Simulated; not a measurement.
# Cu2S2Fe2O2, a composed functional: a self-consistent calculation at fixed positions

Program: an electronic-structure code (development build), plane waves with its own PAW datasets. The cell is disordered. It was generated, and needn't be a real material.

## Input

Lengths are in Å, energies in eV and positions fractional. Keys for the starting density, mixing and convergence are left out.

```yaml
crystal:
  lattice:
    - [5.260838, -0.308015, -0.289569]
    - [1.057511, 4.984143, -1.009474]
    - [1.014674, -0.774057, 5.129058]
  atoms:
    - { symbol: Cu, position: [0.891076, 0.11643, 0.579003] }
    - { symbol: Cu, position: [0.42193, 0.131436, 0.369919] }
    - { symbol: S, position: [0.227911, 0.674822, 0.582952] }
    - { symbol: S, position: [0.704819, 0.636107, 0.586143] }
    - { symbol: Fe, position: [0.155, 0.599597, 0.067181] }
    - { symbol: Fe, position: [0.926868, 0.141365, 0.080678] }
    - { symbol: O, position: [0.380922, 0.12286, 0.911987] }
    - { symbol: O, position: [0.687453, 0.515682, 0.970222] }
kpoints:
  mp_grid: { grid: [4, 4, 4], shift: [0.5, 0.0, 0.0] }
magnetization:
  spin_polarized: false
scf:
  occupations: { method: methfessel_paxton, width: 0.0186 }
  lower_state_search: "off"
hamiltonian:
  pseudopotentials: { kind: paw }
  xc:
    exchange: { pbe: { weight: 1.0, kappa: 1.258, mu: 0.1819 } }
    correlation: pbe
basis:
  ecutwfc: 420
```

## Result

- Free energy: -25072.4379 eV per cell, -3134.0547 eV per atom (its zero depends on the PAW datasets)
- Energy extrapolated to zero smearing: -25072.4380 eV per cell
- Valence electrons: 94
- k-points at the start of the run: 32
- Spin: not polarised

Electrons near each atom are the smooth valence density's integral over a sphere (radii in Å: Cu 1.40, S 1.32, Fe 1.40, O 0.95). The spheres may overlap, only waves up to 11 Å⁻¹ are summed, and the values aren't ionic charges.

| Atom | Electrons |
|---|---|
| Cu 1 | 18.12 |
| Cu 2 | 17.91 |
| S 3 | 5.05 |
| S 4 | 4.89 |
| Fe 5 | 14.87 |
| Fe 6 | 15.00 |
| O 7 | 5.29 |
| O 8 | 5.30 |

Long-wave Fourier components of the smooth valence density, as its integral over the cell times exp(-iG·r), in electrons:

| h k l | d, Å | Re | Im |
|---|---|---|---|
| 1 0 0 | 5.103 | 11.8 | -1.42 |
| 0 0 1 | 4.952 | 0.61 | -8.52 |
| 0 1 0 | 4.859 | 15.4 | -22.5 |
| 0 1 -1 | 4.207 | -12.2 | 11.0 |
| 1 0 1 | 3.982 | -0.14 | -1.65 |
| 1 1 0 | 3.962 | 10.4 | 6.42 |
| 1 1 -1 | 3.263 | -4.70 | -10.2 |
| 1 0 -1 | 3.240 | 20.0 | -11.2 |
| 1 -1 1 | 3.230 | -12.3 | 10.2 |
| 1 -1 0 | 3.197 | -8.01 | 6.89 |
| 0 1 1 | 3.018 | -22.9 | 6.18 |
| 1 1 1 | 2.949 | 9.89 | 9.94 |
| 0 1 -2 | 2.564 | -5.59 | -8.16 |
| 2 0 0 | 2.551 | 6.97 | 22.5 |

This state isn't known to be the ground state.
